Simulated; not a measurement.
# HoClO4Bi2, a composed functional: a self-consistent calculation at fixed positions

Program: an electronic-structure code (development build), plane waves with its own PAW datasets. The cell is strained, with displaced atoms. It was generated, and needn't be a real material.

## Input

Lengths are in Å, energies in eV and positions fractional. Keys for the starting density, mixing and convergence are left out.

```yaml
crystal:
  lattice:
    - [3.777656, 0.030511, 0.130746]
    - [0.030511, 3.839351, 0.066758]
    - [0.30179, 0.154093, 8.851708]
  atoms:
    - { symbol: Ho, position: [0.996673, 0.019246, 0.002506] }
    - { symbol: Cl, position: [0.008016, 0.998465, 0.4939] }
    - { symbol: O, position: [0.510956, 0.999493, 0.84914] }
    - { symbol: O, position: [0.011404, 0.501642, 0.847939] }
    - { symbol: O, position: [0.491345, 0.993761, 0.15102] }
    - { symbol: O, position: [0.991783, 0.494387, 0.155163] }
    - { symbol: Bi, position: [0.508003, 0.498628, 0.711703] }
    - { symbol: Bi, position: [0.502747, 0.504512, 0.280312] }
kpoints:
  mp_grid: { grid: [5, 5, 2], shift: [0.0, 0.0, 0.0] }
magnetization:
  spin_polarized: false
scf:
  occupations: { method: fermi_dirac }
  lower_state_search: standard
hamiltonian:
  pseudopotentials: { kind: paw }
  xc: { exchange: r2scan, correlation: pbesol }
basis:
  ecutwfc: 500
```

## Result

- Free energy: -39563.9782 eV per cell, -4945.4973 eV per atom (its zero depends on the PAW datasets)
- Energy extrapolated to zero smearing: -39563.8052 eV per cell
- Valence electrons: 82
- k-points at the start of the run: 26
- Spin: not polarised

Electrons near each atom are the smooth valence density's integral over a sphere (radii in Å: Ho 1.40, Cl 1.28, O 0.95, Bi 1.40). The spheres may overlap, only waves up to 11 Å⁻¹ are summed, and the values aren't ionic charges.

| Atom | Electrons |
|---|---|
| Ho 1 | 18.98 |
| Cl 2 | 6.25 |
| O 3 | 5.74 |
| O 4 | 5.76 |
| O 5 | 5.78 |
| O 6 | 5.80 |
| Bi 7 | 12.68 |
| Bi 8 | 12.77 |

Long-wave Fourier components of the smooth valence density, as the integral over the cell of the density times exp(-iG·r), in electrons:

| h k l | d, Å | Re | Im |
|---|---|---|---|
| 0 0 1 | 8.832 | 20.8 | -0.77 |
| 0 0 2 | 4.416 | -4.76 | -0.98 |
| 0 1 0 | 3.837 | 0.82 | -1.55 |
| 1 0 0 | 3.771 | 0.97 | 0.70 |
| 0 1 1 | 3.564 | 15.0 | -2.06 |
| 1 0 1 | 3.557 | 14.2 | 0.03 |
| 0 1 -1 | 3.477 | 14.3 | -1.55 |
| 1 0 -1 | 3.385 | 14.6 | 0.69 |
| 1 0 2 | 2.969 | 30.8 | 0.23 |
| 0 1 2 | 2.946 | 30.7 | -1.25 |
| 0 0 3 | 2.944 | 1.82 | -0.05 |
| 0 1 -2 | 2.849 | 30.0 | -2.12 |
| 1 0 -2 | 2.776 | 28.4 | -0.85 |
| 1 1 0 | 2.709 | 12.5 | -2.12 |

This state isn't known to be the ground state. Spin polarisation was switched off, and a magnetic state may lie much lower.
